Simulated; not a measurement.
# NiAl17N18, PBE +U: a self-consistent calculation at fixed positions

Program: an electronic-structure code (development build), plane waves with its own PAW datasets. The cell is a crystal's, with a point defect. It was generated, and needn't be a real material.

## Input

Lengths are in Å, energies in eV and positions fractional. Keys for the starting density, mixing and convergence are left out.

```yaml
crystal:
  lattice:
    - [9.40236571, 0.0, 0.0]
    - [-4.70118286, 8.14268756, 0.0]
    - [0.0, 0.0, 5.06160688]
  atoms:
    - { symbol: Ni, position: [0.111111111, 0.888888889, 0.0], spin: 3.0 }
    - { symbol: Al, position: [0.111111111, 0.222222222, 0.0] }
    - { symbol: Al, position: [0.111111111, 0.555555556, 0.0] }
    - { symbol: Al, position: [0.444444444, 0.888888889, 0.0] }
    - { symbol: Al, position: [0.444444444, 0.222222222, 0.0] }
    - { symbol: Al, position: [0.444444444, 0.555555556, 0.0] }
    - { symbol: Al, position: [0.777777778, 0.888888889, 0.0] }
    - { symbol: Al, position: [0.777777778, 0.222222222, 0.0] }
    - { symbol: Al, position: [0.777777778, 0.555555556, 0.0] }
    - { symbol: Al, position: [0.222222222, 0.777777778, 0.5] }
    - { symbol: Al, position: [0.222222222, 0.111111111, 0.5] }
    - { symbol: Al, position: [0.222222222, 0.444444444, 0.5] }
    - { symbol: Al, position: [0.555555556, 0.777777778, 0.5] }
    - { symbol: Al, position: [0.555555556, 0.111111111, 0.5] }
    - { symbol: Al, position: [0.555555556, 0.444444444, 0.5] }
    - { symbol: Al, position: [0.888888889, 0.777777778, 0.5] }
    - { symbol: Al, position: [0.888888889, 0.111111111, 0.5] }
    - { symbol: Al, position: [0.888888889, 0.444444444, 0.5] }
    - { symbol: "N", position: [0.111111111, 0.888888889, 0.379] }
    - { symbol: "N", position: [0.111111111, 0.222222222, 0.379] }
    - { symbol: "N", position: [0.111111111, 0.555555556, 0.379] }
    - { symbol: "N", position: [0.444444444, 0.888888889, 0.379] }
    - { symbol: "N", position: [0.444444444, 0.222222222, 0.379] }
    - { symbol: "N", position: [0.444444444, 0.555555556, 0.379] }
    - { symbol: "N", position: [0.777777778, 0.888888889, 0.379] }
    - { symbol: "N", position: [0.777777778, 0.222222222, 0.379] }
    - { symbol: "N", position: [0.777777778, 0.555555556, 0.379] }
    - { symbol: "N", position: [0.222222222, 0.777777778, 0.879] }
    - { symbol: "N", position: [0.222222222, 0.111111111, 0.879] }
    - { symbol: "N", position: [0.222222222, 0.444444444, 0.879] }
    - { symbol: "N", position: [0.555555556, 0.777777778, 0.879] }
    - { symbol: "N", position: [0.555555556, 0.111111111, 0.879] }
    - { symbol: "N", position: [0.555555556, 0.444444444, 0.879] }
    - { symbol: "N", position: [0.888888889, 0.777777778, 0.879] }
    - { symbol: "N", position: [0.888888889, 0.111111111, 0.879] }
    - { symbol: "N", position: [0.888888889, 0.444444444, 0.879] }
kpoints:
  mp_grid: { grid: [3, 3, 4], shift: [0.0, 0.0, 0.5] }
magnetization:
  spin_polarized: true
scf:
  occupations: { method: fermi_dirac }
hamiltonian:
  pseudopotentials: { kind: paw }
  xc: pbe
  hubbard:
    projectors: all-electron-ortho-atomic
    sites: [{ species: Ni, l: d, u_eff: 6.64 }]
basis:
  ecutwfc: 420
```

## Result

- Free energy: -21930.9575 eV per cell, -609.1933 eV per atom (its zero depends on the PAW datasets)
- Energy extrapolated to zero smearing: -21930.9572 eV per cell
- Valence electrons: 159
- k-points at the start of the run: 8
- Spin: collinear
- Total spin moment of the cell: about 3.0 μB

Electrons near each atom are the smooth valence density's integral over a sphere (radii in Å: Ni 1.38, Al 1.40, N 1.02). The spheres may overlap, only waves up to 11 Å⁻¹ are summed, and the values aren't ionic charges. The spin moments are the program's own, from other spheres that don't overlap.

| Atom | Electrons | Spin moment, μB |
|---|---|---|
| Ni 1 | 18.24 | 1.75 |
| Al 2 | 3.30 | 0.00 |
| Al 3 | 3.30 | 0.00 |
| Al 4 | 3.30 | 0.00 |
| Al 5 | 3.30 | 0.00 |
| Al 6 | 3.29 | 0.00 |
| Al 7 | 3.30 | 0.00 |
| Al 8 | 3.29 | 0.00 |
| Al 9 | 3.30 | 0.00 |
| Al 10 | 3.30 | 0.00 |
| Al 11 | 3.30 | 0.00 |
| Al 12 | 3.30 | 0.00 |
| Al 13 | 3.30 | 0.00 |
| Al 14 | 3.29 | 0.00 |
| Al 15 | 3.30 | 0.00 |
| Al 16 | 3.30 | 0.00 |
| Al 17 | 3.29 | 0.00 |
| Al 18 | 3.29 | 0.00 |
| N 19 | 5.09 | 0.17 |
| N 20 | 5.14 | 0.00 |
| N 21 | 5.14 | 0.00 |
| N 22 | 5.14 | 0.00 |
| N 23 | 5.14 | 0.00 |
| N 24 | 5.14 | 0.00 |
| N 25 | 5.14 | 0.00 |
| N 26 | 5.14 | 0.00 |
| N 27 | 5.14 | 0.00 |
| N 28 | 5.10 | 0.16 |
| N 29 | 5.10 | 0.16 |
| N 30 | 5.14 | 0.01 |
| N 31 | 5.14 | 0.01 |
| N 32 | 5.14 | 0.00 |
| N 33 | 5.14 | 0.01 |
| N 34 | 5.10 | 0.16 |
| N 35 | 5.14 | 0.00 |
| N 36 | 5.14 | 0.00 |

Eigenvalues of the Hubbard occupation matrices (spin up; spin down):

- Ni 1 3d: 0.99 0.99 0.99 1.00 1.00; 0.38 0.38 0.44 1.00 1.00

Long-wave Fourier components of the smooth valence density, as its integral over the cell times exp(-iG·r), in electrons:

| h k l | d, Å | Re | Im |
|---|---|---|---|
| 1 0 0 | 8.143 | 11.3 | -9.47 |
| 1 -1 0 | 8.143 | 2.55 | -14.5 |
| 0 1 0 | 8.143 | 11.3 | 9.47 |
| 0 0 1 | 5.062 | 14.3 | -0.02 |
| 2 -1 0 | 4.701 | -7.09 | -12.3 |
| 1 1 0 | 4.701 | 14.2 | 0.00 |
| 1 -2 0 | 4.701 | -7.09 | -12.3 |
| 1 0 1 | 4.299 | 10.7 | -9.00 |
| 1 0 -1 | 4.299 | 10.8 | -9.00 |
| 0 1 1 | 4.299 | 10.8 | 9.00 |
| 0 1 -1 | 4.299 | 10.7 | 9.00 |
| 1 -1 1 | 4.299 | 2.42 | -13.8 |
| 1 -1 -1 | 4.299 | 2.43 | -13.8 |
| 2 0 0 | 4.071 | 2.45 | -13.7 |

This state isn't known to be the ground state.
